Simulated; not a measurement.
# Tl4Zr2S6, PBE: a self-consistent calculation at fixed positions

Program: an electronic-structure code (development build), plane waves with its own PAW datasets. The cell is strained, with displaced atoms. It was generated, and needn't be a real material.

## Input

Lengths are in Å, energies in eV and positions fractional. Keys for the starting density, mixing and convergence are left out.

```yaml
crystal:
  lattice:
    - [7.978402, -0.076375, 0.121954]
    - [-0.036327, 3.769473, 0.046941]
    - [-1.190564, 0.139921, 10.022623]
  atoms:
    - { symbol: Tl, position: [0.06479, 0.2334, 0.666769] }
    - { symbol: Tl, position: [0.936774, 0.766723, 0.338875] }
    - { symbol: Tl, position: [0.748548, 0.231457, 0.000269] }
    - { symbol: Tl, position: [0.253673, 0.73937, 0.007451] }
    - { symbol: Zr, position: [0.407737, 0.246593, 0.335015] }
    - { symbol: Zr, position: [0.580927, 0.764939, 0.659394] }
    - { symbol: S, position: [0.137137, 0.268702, 0.202316] }
    - { symbol: S, position: [0.854627, 0.758753, 0.805864] }
    - { symbol: S, position: [0.458551, 0.229413, 0.791857] }
    - { symbol: S, position: [0.538813, 0.758159, 0.211533] }
    - { symbol: S, position: [0.684638, 0.276654, 0.51531] }
    - { symbol: S, position: [0.313232, 0.743562, 0.494811] }
kpoints:
  mp_grid: { grid: [3, 5, 2], shift: [0.0, 0.5, 0.0] }
magnetization:
  spin_polarized: false
scf:
  occupations: { method: fermi_dirac }
  lower_state_search: "off"
hamiltonian:
  pseudopotentials: { kind: paw }
  xc: pbe
basis:
  ecutwfc: 420
```

## Result

- Free energy: -59568.4949 eV per cell, -4964.0412 eV per atom (its zero depends on the PAW datasets)
- Energy extrapolated to zero smearing: -59568.4941 eV per cell
- Valence electrons: 112
- k-points at the start of the run: 16
- Spin: not polarised

Electrons near each atom are the smooth valence density's integral over a sphere (radii in Å: Tl 1.40, Zr 1.40, S 1.32). The spheres may overlap, only waves up to 11 Å⁻¹ are summed, and the values aren't ionic charges.

| Atom | Electrons |
|---|---|
| Tl 1 | 11.17 |
| Tl 2 | 11.17 |
| Tl 3 | 11.19 |
| Tl 4 | 11.20 |
| Zr 5 | 10.01 |
| Zr 6 | 10.03 |
| S 7 | 5.38 |
| S 8 | 5.33 |
| S 9 | 5.36 |
| S 10 | 5.37 |
| S 11 | 5.42 |
| S 12 | 5.42 |

Long-wave Fourier components of the smooth valence density, as the integral over the cell of the density times exp(-iG·r), in electrons:

| h k l | d, Å | Re | Im |
|---|---|---|---|
| 0 0 1 | 10.037 | -4.62 | -0.30 |
| 1 0 0 | 7.936 | -4.87 | -0.66 |
| 1 0 -1 | 6.561 | 9.21 | 0.68 |
| 1 0 1 | 5.937 | -5.66 | 0.03 |
| 0 0 2 | 5.019 | -3.63 | -0.93 |
| 1 0 -2 | 4.453 | -0.77 | -0.16 |
| 1 0 2 | 4.058 | -3.97 | 1.78 |
| 2 0 0 | 3.968 | 1.40 | 0.60 |
| 2 0 -1 | 3.827 | -32.3 | -0.27 |
| 0 1 0 | 3.768 | 2.73 | 0.09 |
| 2 0 1 | 3.567 | -8.41 | 0.90 |
| 0 1 1 | 3.558 | 2.87 | 0.88 |
| 0 1 -1 | 3.498 | -3.01 | -1.55 |
| 1 -1 0 | 3.426 | -1.56 | 2.07 |

This state isn't known to be the ground state.
